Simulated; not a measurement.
# Pd5I2Al, r2SCAN: a self-consistent calculation at fixed positions

Program: an electronic-structure code (development build), plane waves with its own PAW datasets. The cell is a crystal's, with a point defect. It was generated, and needn't be a real material.

## Input

Lengths are in Å, energies in eV and positions fractional. Keys for the starting density, mixing and convergence are left out.

```yaml
crystal:
  lattice:
    - [-0.057037, 4.044118, -0.044608]
    - [4.048442, -0.057037, 0.069925]
    - [1.826939, 2.101202, -9.910716]
  atoms:
    - { symbol: Pd, position: [0.025403, 0.009429, 0.993361] }
    - { symbol: I, position: [0.179647, 0.212886, 0.67205] }
    - { symbol: Pd, position: [0.810606, 0.889659, 0.360348] }
    - { symbol: Pd, position: [0.628831, 0.125185, 0.790479] }
    - { symbol: Pd, position: [0.031621, 0.651531, 0.845319] }
    - { symbol: I, position: [0.376929, 0.896367, 0.185096] }
    - { symbol: Pd, position: [0.905947, 0.375196, 0.176341] }
    - { symbol: Al, position: [0.512366, 0.52077, 0.986516] }
kpoints:
  mp_grid: { grid: [5, 5, 2], shift: [0.5, 0.0, 0.0] }
magnetization:
  spin_polarized: false
scf:
  occupations: { method: fermi_dirac }
  lower_state_search: "off"
hamiltonian:
  pseudopotentials: { kind: paw }
  xc: r2scan
basis:
  ecutwfc: 500
```

## Result

- Free energy: -50522.0266 eV per cell, -6315.2533 eV per atom (its zero depends on the PAW datasets)
- Energy extrapolated to zero smearing: -50521.9563 eV per cell
- Valence electrons: 127
- k-points at the start of the run: 26
- Spin: not polarised

Electrons near each atom are the smooth valence density's integral over a sphere (radii in Å: Pd 1.40, I 1.40, Al 1.40). The spheres may overlap, only waves up to 11 Å⁻¹ are summed, and the values aren't ionic charges.

| Atom | Electrons |
|---|---|
| Pd 1 | 17.76 |
| I 2 | 15.48 |
| Pd 3 | 17.28 |
| Pd 4 | 17.83 |
| Pd 5 | 17.84 |
| I 6 | 15.27 |
| Pd 7 | 17.53 |
| Al 8 | 2.36 |

Long-wave Fourier components of the smooth valence density, as its integral over the cell times exp(-iG·r), in electrons:

| h k l | d, Å | Re | Im |
|---|---|---|---|
| 0 0 1 | 9.917 | 29.3 | 2.63 |
| 0 0 2 | 4.959 | -31.0 | 4.69 |
| 0 1 0 | 3.990 | 27.9 | -4.67 |
| 1 0 1 | 3.977 | 25.2 | -3.29 |
| 1 0 0 | 3.945 | 29.9 | 6.30 |
| 0 1 1 | 3.938 | 17.4 | -0.77 |
| 0 1 -1 | 3.504 | -12.3 | 3.88 |
| 1 0 2 | 3.482 | -11.6 | 1.53 |
| 1 0 -1 | 3.417 | 2.61 | -4.22 |
| 0 1 2 | 3.400 | -21.7 | 15.5 |
| 0 0 3 | 3.306 | -8.32 | -5.62 |
| 1 -1 0 | 2.900 | -9.18 | -0.19 |
| 0 1 -2 | 2.881 | 24.6 | 1.59 |
| 1 0 3 | 2.862 | 22.4 | 1.69 |

This state isn't known to be the ground state.
